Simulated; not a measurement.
# Fe4Si4Nb4, PBE: a self-consistent calculation at fixed positions

Program: an electronic-structure code (development build), plane waves with its own PAW datasets. The cell is disordered. It was generated, and needn't be a real material.

## Input

Lengths are in Å, energies in eV and positions fractional. Keys for the starting density, mixing and convergence are left out.

```yaml
crystal:
  lattice:
    - [5.951333, -0.333245, 0.601544]
    - [0.192923, 6.768284, 0.124465]
    - [-0.78822, -0.710615, 4.526228]
  atoms:
    - { symbol: Fe, position: [0.409572, 0.913035, 0.008356] }
    - { symbol: Fe, position: [0.714647, 0.870734, 0.350077] }
    - { symbol: Fe, position: [0.43968, 0.563884, 0.833542] }
    - { symbol: Fe, position: [0.093956, 0.477154, 0.135194] }
    - { symbol: Si, position: [0.43087, 0.6253, 0.337545] }
    - { symbol: Si, position: [0.37904, 0.934229, 0.527557] }
    - { symbol: Si, position: [0.43333, 0.252451, 0.585841] }
    - { symbol: Si, position: [0.07271, 0.785268, 0.386227] }
    - { symbol: Nb, position: [0.773159, 0.451013, 0.495628] }
    - { symbol: Nb, position: [0.98608, 0.773312, 0.872467] }
    - { symbol: Nb, position: [0.750713, 0.11975, 0.845623] }
    - { symbol: Nb, position: [0.105396, 0.12668, 0.261421] }
kpoints:
  mp_grid: { grid: [3, 3, 4], shift: [0.0, 0.0, 0.0] }
magnetization:
  spin_polarized: false
scf:
  occupations: { method: fermi_dirac }
  lower_state_search: "off"
hamiltonian:
  pseudopotentials: { kind: paw }
  xc: pbe
basis:
  ecutwfc: 420
```

## Result

- Free energy: -38666.6432 eV per cell, -3222.2203 eV per atom (its zero depends on the PAW datasets)
- Energy extrapolated to zero smearing: -38666.3742 eV per cell
- Valence electrons: 132
- k-points at the start of the run: 19
- Spin: not polarised

Electrons near each atom are the smooth valence density's integral over a sphere (radii in Å: Fe 1.40, Si 1.40, Nb 1.40). The spheres may overlap, only waves up to 11 Å⁻¹ are summed, and the values aren't ionic charges.

| Atom | Electrons |
|---|---|
| Fe 1 | 16.14 |
| Fe 2 | 16.16 |
| Fe 3 | 15.92 |
| Fe 4 | 15.98 |
| Si 5 | 4.13 |
| Si 6 | 4.67 |
| Si 7 | 3.98 |
| Si 8 | 4.60 |
| Nb 9 | 11.39 |
| Nb 10 | 11.67 |
| Nb 11 | 11.42 |
| Nb 12 | 11.67 |

Long-wave Fourier components of the smooth valence density, as its integral over the cell times exp(-iG·r), in electrons:

| h k l | d, Å | Re | Im |
|---|---|---|---|
| 0 1 0 | 6.702 | 2.85 | 17.6 |
| 1 0 0 | 5.976 | -0.80 | 2.95 |
| 0 0 1 | 4.593 | 16.0 | -7.19 |
| 1 -1 0 | 4.539 | -6.42 | 17.2 |
| 1 1 0 | 4.386 | -4.98 | -1.04 |
| 0 1 -1 | 4.067 | 4.42 | 14.2 |
| 1 0 -1 | 3.764 | 3.01 | -4.30 |
| 0 1 1 | 3.561 | -0.18 | -0.32 |
| 1 0 1 | 3.530 | -5.80 | -37.1 |
| 1 1 -1 | 3.423 | 10.9 | -24.3 |
| 0 2 0 | 3.351 | 22.7 | 9.39 |
| 1 -1 1 | 3.304 | -6.46 | 8.98 |
| 1 -1 -1 | 3.158 | -24.4 | 10.3 |
| 2 0 0 | 2.988 | 4.48 | 1.08 |

This state isn't known to be the ground state.
